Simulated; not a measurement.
# S2O8Mn2Pt2Co2F12, r2SCAN: a self-consistent calculation at fixed positions

Program: an electronic-structure code (development build), plane waves with its own PAW datasets. The cell is a stack of two films. It was generated, and needn't be a real material.

## Input

Lengths are in Å, energies in eV and positions fractional. Keys for the starting density, mixing and convergence are left out.

```yaml
crystal:
  lattice:
    - [4.742883, -0.13617, -0.001743]
    - [-2.260355, 4.340168, -0.097435]
    - [-0.006058, -0.383179, 16.418206]
  atoms:
    - { symbol: S, position: [0.688236, 0.221428, 0.03622], spin: 0.0 }
    - { symbol: S, position: [0.029459, 0.954398, 0.244252], spin: 0.0 }
    - { symbol: O, position: [0.631475, 0.379735, 0.112119], spin: 0.0 }
    - { symbol: O, position: [0.101649, 0.851157, 0.310012], spin: 0.0 }
    - { symbol: O, position: [0.14218, 0.870436, 0.162062], spin: 0.0 }
    - { symbol: O, position: [0.59499, 0.314404, 0.360549], spin: 0.0 }
    - { symbol: Mn, position: [0.358565, 0.590254, 0.136703], spin: 4.5 }
    - { symbol: Mn, position: [0.344593, 0.570792, 0.335005], spin: -4.5 }
    - { symbol: O, position: [0.102196, 0.379517, 0.044443], spin: 0.0 }
    - { symbol: O, position: [0.648192, 0.824463, 0.243353], spin: 0.0 }
    - { symbol: O, position: [0.130008, 0.334924, 0.236841], spin: 0.0 }
    - { symbol: O, position: [0.568418, 0.869686, 0.041095], spin: 0.0 }
    - { symbol: Pt, position: [0.641715, 0.499799, 0.665174], spin: 0.0 }
    - { symbol: Pt, position: [0.290644, 0.816629, 0.934099], spin: 0.0 }
    - { symbol: Co, position: [0.303991, 0.83021, 0.535867], spin: 3.0 }
    - { symbol: Co, position: [0.942381, 0.127157, 0.796986], spin: 3.0 }
    - { symbol: F, position: [0.936795, 0.557488, 0.588915], spin: 0.0 }
    - { symbol: F, position: [0.6232, 0.856086, 0.874169], spin: 0.0 }
    - { symbol: F, position: [0.567177, 0.74623, 0.596118], spin: 0.0 }
    - { symbol: F, position: [0.245318, 0.107814, 0.867858], spin: 0.0 }
    - { symbol: F, position: [0.350766, 0.184075, 0.597859], spin: 0.0 }
    - { symbol: F, position: [0.01936, 0.49688, 0.873096], spin: 0.0 }
    - { symbol: F, position: [0.648174, 0.106124, 0.468168], spin: 0.0 }
    - { symbol: F, position: [0.346395, 0.476057, 0.72854], spin: 0.0 }
    - { symbol: F, position: [0.001859, 0.877176, 0.462948], spin: 0.0 }
    - { symbol: F, position: [0.671038, 0.232638, 0.735693], spin: 0.0 }
    - { symbol: F, position: [0.242674, 0.47781, 0.470647], spin: 0.0 }
    - { symbol: F, position: [0.906398, 0.804027, 0.74088], spin: 0.0 }
kpoints:
  mp_grid: { grid: [4, 4, 2], shift: [0.5, 0.0, 0.5] }
magnetization:
  spin_polarized: true
scf:
  occupations: { method: cold, width: 0.021 }
hamiltonian:
  pseudopotentials: { kind: paw }
  xc: r2scan
basis:
  ecutwfc: 500
```

## Result

- Free energy: -59198.0319 eV per cell, -2114.2154 eV per atom (its zero depends on the PAW datasets)
- Energy extrapolated to zero smearing: -59198.0318 eV per cell
- Valence electrons: 244
- k-points at the start of the run: 16
- Spin: collinear

Electrons near each atom are the smooth valence density's integral over a sphere (radii in Å: S 1.32, O 0.95, Mn 1.40, Pt 1.40, Co 1.39, F 0.96). The spheres may overlap, only waves up to 11 Å⁻¹ are summed, and the values aren't ionic charges. The spin moments are the program's own, from other spheres that don't overlap.

| Atom | Electrons | Spin moment, μB |
|---|---|---|
| S 1 | 7.51 | 0.02 |
| S 2 | 9.30 | 0.00 |
| O 3 | 5.88 | 0.02 |
| O 4 | 6.17 | 0.01 |
| O 5 | 5.84 | 0.01 |
| O 6 | 5.21 | 1.31 |
| Mn 7 | 14.68 | 3.67 |
| Mn 8 | 14.11 | -3.82 |
| O 9 | 5.75 | 0.01 |
| O 10 | 5.88 | 0.00 |
| O 11 | 5.83 | -0.01 |
| O 12 | 5.96 | 0.01 |
| Pt 13 | 19.19 | 0.05 |
| Pt 14 | 17.93 | -0.26 |
| Co 15 | 17.47 | 2.91 |
| Co 16 | 17.31 | 2.38 |
| F 17 | 6.92 | 0.05 |
| F 18 | 6.89 | -0.08 |
| F 19 | 6.89 | 0.07 |
| F 20 | 6.81 | 0.03 |
| F 21 | 6.88 | 0.05 |
| F 22 | 6.92 | 0.04 |
| F 23 | 6.61 | 0.39 |
| F 24 | 6.97 | 0.03 |
| F 25 | 6.64 | 0.29 |
| F 26 | 6.86 | 0.04 |
| F 27 | 6.69 | 0.17 |
| F 28 | 6.94 | 0.06 |

Long-wave Fourier components of the smooth valence density, as its integral over the cell times exp(-iG·r), in electrons:

| h k l | d, Å | Re | Im |
|---|---|---|---|
| 0 0 1 | 16.405 | -7.70 | 20.2 |
| 0 0 2 | 8.203 | -7.54 | -7.19 |
| 0 0 3 | 5.468 | -13.3 | 7.80 |
| 0 1 0 | 4.270 | -9.11 | 25.5 |
| 0 1 -1 | 4.180 | -3.50 | -15.1 |
| 1 -1 0 | 4.152 | -8.41 | 18.6 |
| 1 0 0 | 4.143 | -15.9 | -28.5 |
| 0 0 4 | 4.101 | -5.48 | -12.9 |
| 0 1 1 | 4.087 | 20.6 | 4.14 |
| 1 -1 1 | 4.047 | 6.00 | 21.2 |
| 1 0 -1 | 4.039 | 32.1 | -8.98 |
| 1 -1 -1 | 4.004 | -21.2 | 19.0 |
| 1 0 1 | 3.995 | -15.6 | 4.87 |
| 0 1 -2 | 3.861 | 7.12 | -9.31 |

This state isn't known to be the ground state.
